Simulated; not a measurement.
# O4F4In4Co, r2SCAN: a self-consistent calculation at fixed positions

Program: an electronic-structure code (development build), plane waves with its own PAW datasets. The cell is a crystal's, with a point defect. It was generated, and needn't be a real material.

## Input

Lengths are in Å, energies in eV and positions fractional. Keys for the starting density, mixing and convergence are left out.

```yaml
crystal:
  lattice:
    - [-4.152078, -0.003809, 3.642948]
    - [4.277604, -0.061832, 3.79196]
    - [0.027397, 5.296747, 3.669961]
  atoms:
    - { symbol: O, position: [0.691911, 0.984101, 0.551183] }
    - { symbol: O, position: [0.020261, 0.279863, 0.95904] }
    - { symbol: O, position: [0.263932, 0.99711, 0.475844] }
    - { symbol: O, position: [0.970783, 0.732036, 0.013793] }
    - { symbol: F, position: [0.527332, 0.51274, 0.006021] }
    - { symbol: F, position: [0.044396, 0.517882, 0.45889] }
    - { symbol: F, position: [0.516197, 0.49283, 0.502886] }
    - { symbol: F, position: [0.506161, 0.003233, 0.996236] }
    - { symbol: In, position: [0.659219, 0.320405, 0.268456] }
    - { symbol: In, position: [0.060777, 0.923495, 0.264954] }
    - { symbol: In, position: [0.305607, 0.678999, 0.733589] }
    - { symbol: In, position: [0.931176, 0.064401, 0.745919] }
    - { symbol: Co, position: [0.579919, 0.826199, 0.278551] }
kpoints:
  mp_grid: { grid: [4, 4, 4], shift: [0.0, 0.0, 0.0] }
magnetization:
  spin_polarized: false
scf:
  occupations: { method: tetrahedron }
  lower_state_search: "off"
hamiltonian:
  pseudopotentials: { kind: paw }
  xc: r2scan
basis:
  ecutwfc: 500
```

## Result

- Free energy: -33090.8687 eV per cell, -2545.4514 eV per atom (its zero depends on the PAW datasets)
- Valence electrons: 121
- k-points at the start of the run: 36
- Spin: not polarised

Electrons near each atom are the smooth valence density's integral over a sphere (radii in Å: O 0.95, F 0.96, In 1.40, Co 1.39). The spheres may overlap, only waves up to 11 Å⁻¹ are summed, and the values aren't ionic charges.

| Atom | Electrons |
|---|---|
| O 1 | 5.68 |
| O 2 | 5.63 |
| O 3 | 5.75 |
| O 4 | 5.68 |
| F 5 | 6.73 |
| F 6 | 6.71 |
| F 7 | 6.83 |
| F 8 | 6.76 |
| In 9 | 11.51 |
| In 10 | 11.38 |
| In 11 | 11.59 |
| In 12 | 11.40 |
| Co 13 | 17.14 |

Long-wave Fourier components of the smooth valence density, as its integral over the cell times exp(-iG·r), in electrons:

| h k l | d, Å | Re | Im |
|---|---|---|---|
| 0 0 1 | 5.329 | -5.78 | -14.7 |
| 0 1 0 | 5.052 | 13.0 | 15.6 |
| 0 1 1 | 4.961 | 4.45 | -6.98 |
| 1 0 0 | 4.882 | -7.96 | 6.96 |
| 1 0 1 | 4.865 | 17.1 | 15.6 |
| 1 -1 0 | 4.213 | -0.69 | 12.6 |
| 1 1 1 | 3.715 | -8.56 | 10.5 |
| 1 -1 1 | 3.326 | -13.1 | -2.93 |
| 1 -1 -1 | 3.284 | 17.0 | -1.36 |
| 1 1 0 | 3.073 | 14.9 | -3.95 |
| 0 1 -1 | 3.041 | -6.22 | 0.77 |
| 1 1 2 | 3.023 | -15.5 | -1.57 |
| 1 0 -1 | 2.987 | -9.17 | -9.25 |
| 0 1 2 | 2.981 | -15.0 | -9.91 |

This state isn't known to be the ground state.
